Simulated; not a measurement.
# Ag4O4Ni2, r2SCAN: a self-consistent calculation at fixed positions

Program: an electronic-structure code (development build), plane waves with its own PAW datasets. The cell matches entry 1528977 of the Crystallography Open Database, at 1.038 times its volume per atom.

## Input

Lengths are in Å, energies in eV and positions fractional. Keys for the starting density, mixing and convergence are left out.

```yaml
crystal:
  lattice:
    - [0.0, 1.7042558, 16.2649632]
    - [-1.47592733, -0.8521279, 16.2649632]
    - [1.47592733, -0.8521279, 16.2649632]
  atoms:
    - { symbol: Ag, position: [0.10685, 0.10685, 0.10685] }
    - { symbol: Ag, position: [0.60685, 0.60685, 0.60685] }
    - { symbol: Ag, position: [0.39315, 0.39315, 0.39315] }
    - { symbol: Ag, position: [0.89315, 0.89315, 0.89315] }
    - { symbol: O, position: [0.1881, 0.1881, 0.1881] }
    - { symbol: O, position: [0.6881, 0.6881, 0.6881] }
    - { symbol: O, position: [0.3119, 0.3119, 0.3119] }
    - { symbol: O, position: [0.8119, 0.8119, 0.8119] }
    - { symbol: Ni, position: [0.0, 0.0, 0.0], spin: 2.0 }
    - { symbol: Ni, position: [0.5, 0.5, 0.5], spin: -2.0 }
kpoints:
  mp_grid: { grid: [7, 7, 7], shift: [0.5, 0.5, 0.5] }
magnetization:
  spin_polarized: true
scf:
  occupations: { method: fermi_dirac, width: 0.0538 }
hamiltonian:
  pseudopotentials: { kind: paw }
  xc: r2scan
basis:
  ecutwfc: 500
```

## Result

- Free energy: -44376.2165 eV per cell, -4437.6216 eV per atom (its zero depends on the PAW datasets)
- Energy extrapolated to zero smearing: -44376.1884 eV per cell
- Valence electrons: 136
- k-points at the start of the run: 44
- Spin: collinear
- Total spin moment of the cell: about 0.0 μB

Electrons near each atom are the smooth valence density's integral over a sphere (radii in Å: Ag 1.40, O 0.95, Ni 1.38). The spheres may overlap, only waves up to 11 Å⁻¹ are summed, and the values aren't ionic charges. The spin moments are the program's own, from other spheres that don't overlap.

| Atom | Electrons | Spin moment, μB |
|---|---|---|
| Ag 1 | 18.00 | 0.01 |
| Ag 2 | 18.00 | -0.01 |
| Ag 3 | 18.00 | -0.01 |
| Ag 4 | 18.00 | 0.01 |
| O 5 | 5.63 | 0.03 |
| O 6 | 5.63 | -0.03 |
| O 7 | 5.63 | -0.03 |
| O 8 | 5.63 | 0.03 |
| Ni 9 | 18.06 | 1.06 |
| Ni 10 | 18.06 | -1.06 |

Long-wave Fourier components of the smooth valence density, as its integral over the cell times exp(-iG·r), in electrons:

| h k l | d, Å | Re | Im |
|---|---|---|---|
| 2 2 2 | 8.133 | 5.18 | 0.00 |
| 4 4 4 | 4.066 | 17.5 | 0.00 |
| 6 6 6 | 2.711 | 54.2 | 0.00 |
| 0 1 1 | 2.542 | 23.5 | 0.00 |
| 1 0 1 | 2.542 | 23.5 | 0.00 |
| 1 1 0 | 2.542 | 23.5 | 0.00 |
| 2 1 1 | 2.502 | -14.3 | 0.00 |
| 1 1 2 | 2.502 | -14.3 | 0.00 |
| 1 2 1 | 2.502 | -14.3 | 0.00 |
| 3 3 2 | 2.358 | 34.0 | 0.00 |
| 2 3 3 | 2.358 | 34.0 | 0.00 |
| 3 2 3 | 2.358 | 34.0 | 0.00 |
| 4 3 3 | 2.264 | 68.9 | 0.00 |
| 3 4 3 | 2.264 | 68.9 | 0.00 |

This state isn't known to be the ground state.
